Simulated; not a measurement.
# Al4I2La4, PBEsol: a self-consistent calculation at fixed positions

Program: an electronic-structure code (development build), plane waves with its own PAW datasets. The cell is strained, with displaced atoms. It was generated, and needn't be a real material.

## Input

Lengths are in Å, energies in eV and positions fractional. Keys for the starting density, mixing and convergence are left out.

```yaml
crystal:
  lattice:
    - [4.44087, 0.01125, -0.0186]
    - [-2.210692, 3.788806, -0.012133]
    - [-0.0749, -0.09966, 17.349747]
  atoms:
    - { symbol: Al, position: [0.667752, 0.333101, 0.00665] }
    - { symbol: Al, position: [0.393004, 0.703472, 0.506827] }
    - { symbol: Al, position: [0.734618, 0.409505, 0.495707] }
    - { symbol: Al, position: [0.343844, 0.639604, 0.994233] }
    - { symbol: I, position: [0.392141, 0.654406, 0.254205] }
    - { symbol: I, position: [0.654244, 0.315535, 0.746691] }
    - { symbol: La, position: [0.042813, 0.043814, 0.114891] }
    - { symbol: La, position: [0.03168, 0.059996, 0.618633] }
    - { symbol: La, position: [0.041286, 0.033187, 0.383852] }
    - { symbol: La, position: [0.004441, 0.98879, 0.880041] }
kpoints:
  mp_grid: { grid: [5, 5, 1], shift: [0.0, 0.0, 0.0] }
magnetization:
  spin_polarized: false
scf:
  occupations: { method: fermi_dirac }
  lower_state_search: "off"
hamiltonian:
  pseudopotentials: { kind: paw }
  xc: pbesol
basis:
  ecutwfc: 420
```

## Result

- Free energy: -41615.3180 eV per cell, -4161.5318 eV per atom (its zero depends on the PAW datasets)
- Energy extrapolated to zero smearing: -41615.2120 eV per cell
- Valence electrons: 90
- k-points at the start of the run: 13
- Spin: not polarised

Electrons near each atom are the smooth valence density's integral over a sphere (radii in Å: Al 1.40, I 1.40, La 1.40). The spheres may overlap, only waves up to 11 Å⁻¹ are summed, and the values aren't ionic charges.

| Atom | Electrons |
|---|---|
| Al 1 | 2.25 |
| Al 2 | 2.25 |
| Al 3 | 2.25 |
| Al 4 | 2.25 |
| I 5 | 15.12 |
| I 6 | 15.13 |
| La 7 | 8.22 |
| La 8 | 8.23 |
| La 9 | 8.22 |
| La 10 | 8.20 |

Long-wave Fourier components of the smooth valence density, as the integral over the cell of the density times exp(-iG·r), in electrons:

| h k l | d, Å | Re | Im |
|---|---|---|---|
| 0 0 1 | 17.348 | -0.79 | 0.41 |
| 0 0 2 | 8.674 | -17.6 | 0.10 |
| 0 0 3 | 5.783 | 2.07 | -0.64 |
| 0 0 4 | 4.337 | 5.92 | -0.85 |
| 1 0 0 | 3.841 | 3.53 | -1.36 |
| 1 -1 0 | 3.824 | 13.2 | 2.17 |
| 0 1 0 | 3.794 | 7.31 | -5.08 |
| 1 0 -1 | 3.761 | 18.4 | -2.63 |
| 1 0 1 | 3.740 | -17.9 | 3.10 |
| 1 -1 -1 | 3.736 | -21.1 | 4.35 |
| 1 -1 1 | 3.733 | 21.5 | -6.17 |
| 0 1 -1 | 3.715 | -19.4 | -1.28 |
| 0 1 1 | 3.698 | 20.2 | 3.01 |
| 1 0 -2 | 3.529 | 15.7 | -2.29 |

This state isn't known to be the ground state.
